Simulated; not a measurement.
# YS, PBE: a self-consistent calculation at fixed positions

Program: an electronic-structure code (development build), plane waves with its own PAW datasets. The cell is a known structure type with other elements put in, then strained and with its atoms displaced. It was generated, and needn't be a real material.

## Input

Lengths are in Å, energies in eV and positions fractional. Keys for the starting density, mixing and convergence are left out.

```yaml
crystal:
  lattice:
    - [-0.012343, 2.921101, 2.949032]
    - [2.920727, -0.034355, 2.971044]
    - [2.898395, 2.920781, -0.012023]
  atoms:
    - { symbol: "Y", position: [0.990813, 0.016225, 0.013394] }
    - { symbol: S, position: [0.492273, 0.511642, 0.513177] }
kpoints:
  mp_grid: { grid: [5, 5, 5], shift: [0.0, 0.5, 0.5] }
magnetization:
  spin_polarized: false
scf:
  occupations: { method: fermi_dirac }
  lower_state_search: "off"
hamiltonian:
  pseudopotentials: { kind: paw }
  xc: pbe
basis:
  ecutwfc: 420
```

## Result

- Free energy: -4754.4243 eV per cell, -2377.2121 eV per atom (its zero depends on the PAW datasets)
- Energy extrapolated to zero smearing: -4754.3992 eV per cell
- Valence electrons: 17
- k-points at the start of the run: 63
- Spin: not polarised

Electrons near each atom are the smooth valence density's integral over a sphere (radii in Å: Y 1.40, S 1.32). The spheres may overlap, only waves up to 11 Å⁻¹ are summed, and the values aren't ionic charges.

| Atom | Electrons |
|---|---|
| Y 1 | 8.77 |
| S 2 | 5.34 |

Long-wave Fourier components of the smooth valence density, as its integral over the cell times exp(-iG·r), in electrons:

| h k l | d, Å | Re | Im |
|---|---|---|---|
| 0 1 0 | 3.425 | 2.73 | -0.38 |
| 1 0 0 | 3.391 | 2.73 | 0.19 |
| 0 0 1 | 3.390 | 2.72 | -0.23 |
| 1 1 1 | 3.372 | 2.69 | -0.42 |
| 1 1 0 | 2.966 | 7.71 | -0.29 |
| 1 0 1 | 2.938 | 7.60 | -0.22 |
| 0 1 1 | 2.916 | 7.43 | -1.32 |
| 0 1 -1 | 2.099 | 4.12 | -0.05 |
| 1 2 1 | 2.083 | 3.93 | -0.87 |
| 1 -1 0 | 2.082 | 3.97 | 0.60 |
| 1 0 -1 | 2.076 | 3.96 | 0.56 |
| 2 1 1 | 2.075 | 4.00 | -0.27 |
| 1 1 2 | 2.057 | 3.82 | -0.80 |
| 1 2 0 | 1.793 | 1.85 | -0.29 |

This state isn't known to be the ground state.
